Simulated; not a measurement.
# Rb2Lu2S4ScAs, a composed functional: a self-consistent calculation at fixed positions

Program: an electronic-structure code (development build), plane waves with its own PAW datasets. The cell is a stack of two films. It was generated, and needn't be a real material.

## Input

Lengths are in Å, energies in eV and positions fractional. Keys for the starting density, mixing and convergence are left out.

```yaml
crystal:
  lattice:
    - [3.991405, 0.008818, 0.011737]
    - [2.003338, 3.435513, 0.042095]
    - [0.05817, 0.207322, 20.386079]
  atoms:
    - { symbol: Rb, position: [0.989236, 0.982721, 0.065006] }
    - { symbol: Rb, position: [0.771204, 0.625184, 0.453251] }
    - { symbol: Lu, position: [0.345753, 0.265379, 0.260798] }
    - { symbol: Lu, position: [0.069754, 0.861407, 0.651562] }
    - { symbol: S, position: [0.076709, 0.884981, 0.320735] }
    - { symbol: S, position: [0.716975, 0.554468, 0.7475] }
    - { symbol: S, position: [0.646056, 0.583336, 0.200137] }
    - { symbol: S, position: [0.373905, 0.213538, 0.60182] }
    - { symbol: Sc, position: [0.910523, 0.097877, 0.8619] }
    - { symbol: As, position: [0.682133, 0.822124, 0.941189] }
kpoints:
  mp_grid: { grid: [5, 5, 1], shift: [0.5, 0.0, 0.0] }
magnetization:
  spin_polarized: false
scf:
  occupations: { method: fermi_dirac }
  lower_state_search: "off"
hamiltonian:
  pseudopotentials: { kind: paw }
  xc: { exchange: { rpbe: 0.21, pbe: 0.79 }, correlation: pbe }
basis:
  ecutwfc: 420
```

## Result

- Free energy: -46625.6507 eV per cell, -4662.5651 eV per atom (its zero depends on the PAW datasets)
- Energy extrapolated to zero smearing: -46625.6205 eV per cell
- Valence electrons: 118
- k-points at the start of the run: 13
- Spin: not polarised

Electrons near each atom are the smooth valence density's integral over a sphere (radii in Å: Rb 1.40, Lu 1.40, S 1.32, Sc 1.40, As 1.40). The spheres may overlap, only waves up to 11 Å⁻¹ are summed, and the values aren't ionic charges.

| Atom | Electrons |
|---|---|
| Rb 1 | 7.49 |
| Rb 2 | 7.46 |
| Lu 3 | 23.05 |
| Lu 4 | 22.91 |
| S 5 | 5.50 |
| S 6 | 5.23 |
| S 7 | 5.49 |
| S 8 | 5.56 |
| Sc 9 | 9.45 |
| As 10 | 14.11 |

Long-wave Fourier components of the smooth valence density, as its integral over the cell times exp(-iG·r), in electrons:

| h k l | d, Å | Re | Im |
|---|---|---|---|
| 0 0 1 | 20.383 | -0.98 | 1.52 |
| 0 0 2 | 10.191 | -22.4 | -5.34 |
| 0 0 3 | 6.794 | 25.3 | 37.3 |
| 0 0 4 | 5.096 | 0.17 | 14.9 |
| 0 0 5 | 4.077 | -12.4 | -38.3 |
| 1 1 0 | 3.457 | -0.15 | 13.3 |
| 1 0 0 | 3.443 | 11.0 | -2.09 |
| 0 1 0 | 3.430 | 19.3 | 7.33 |
| 1 1 1 | 3.417 | -0.41 | 18.3 |
| 1 1 -1 | 3.399 | -10.3 | -26.9 |
| 1 0 -1 | 3.398 | 8.79 | -5.51 |
| 0 0 6 | 3.397 | -11.3 | 21.4 |
| 0 1 1 | 3.394 | -17.9 | 13.4 |
| 1 0 1 | 3.392 | -19.9 | 38.1 |

This state isn't known to be the ground state.
